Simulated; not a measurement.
# BN2, PBE: a self-consistent calculation at fixed positions

Program: an electronic-structure code (development build), plane waves with its own PAW datasets. The cell is a known structure type with other elements put in, at an estimated volume. It was generated, and needn't be a real material.

## Input

Lengths are in Å, energies in eV and positions fractional. Keys for the starting density, mixing and convergence are left out.

```yaml
crystal:
  lattice:
    - [0.0, 2.070377, 2.070377]
    - [2.070377, 0.0, 2.070377]
    - [2.070377, 2.070377, 0.0]
  atoms:
    - { symbol: B, position: [0.0, 0.0, 0.0] }
    - { symbol: "N", position: [0.25, 0.25, 0.25] }
    - { symbol: "N", position: [0.75, 0.75, 0.75] }
kpoints:
  mp_grid: { grid: [7, 7, 7], shift: [0.0, 0.0, 0.0] }
magnetization:
  spin_polarized: false
scf:
  occupations: { method: fermi_dirac }
  lower_state_search: "off"
hamiltonian:
  pseudopotentials: { kind: paw }
  xc: pbe
basis:
  ecutwfc: 420
```

## Result

- Free energy: -917.2893 eV per cell, -305.7631 eV per atom (its zero depends on the PAW datasets)
- Energy extrapolated to zero smearing: -917.2648 eV per cell
- Valence electrons: 13
- k-points at the start of the run: 20
- Spin: not polarised

Electrons near each atom are the smooth valence density's integral over a sphere (radii in Å: B 1.15, N 1.02). The spheres may overlap, only waves up to 11 Å⁻¹ are summed, and the values aren't ionic charges.

| Atom | Electrons |
|---|---|
| B 1 | 3.58 |
| N 2 | 4.92 |
| N 3 | 4.92 |

Long-wave Fourier components of the smooth valence density, as its integral over the cell times exp(-iG·r), in electrons:

| h k l | d, Å | Re | Im |
|---|---|---|---|
| 0 0 1 | 2.391 | 0.82 | 0.00 |
| 0 1 0 | 2.391 | 0.82 | 0.00 |
| 1 0 0 | 2.391 | 0.82 | 0.00 |
| 1 1 1 | 2.391 | 0.82 | 0.00 |
| 0 1 1 | 2.070 | -3.85 | 0.00 |
| 1 0 1 | 2.070 | -3.85 | 0.00 |
| 1 1 0 | 2.070 | -3.85 | 0.00 |
| 0 1 -1 | 1.464 | 2.01 | 0.00 |
| 1 0 -1 | 1.464 | 2.01 | 0.00 |
| 1 1 2 | 1.464 | 2.01 | 0.00 |
| 1 2 1 | 1.464 | 2.01 | 0.00 |
| 1 -1 0 | 1.464 | 2.01 | 0.00 |
| 2 1 1 | 1.464 | 2.01 | 0.00 |
| 0 1 2 | 1.248 | -0.12 | 0.00 |

This state isn't known to be the ground state.
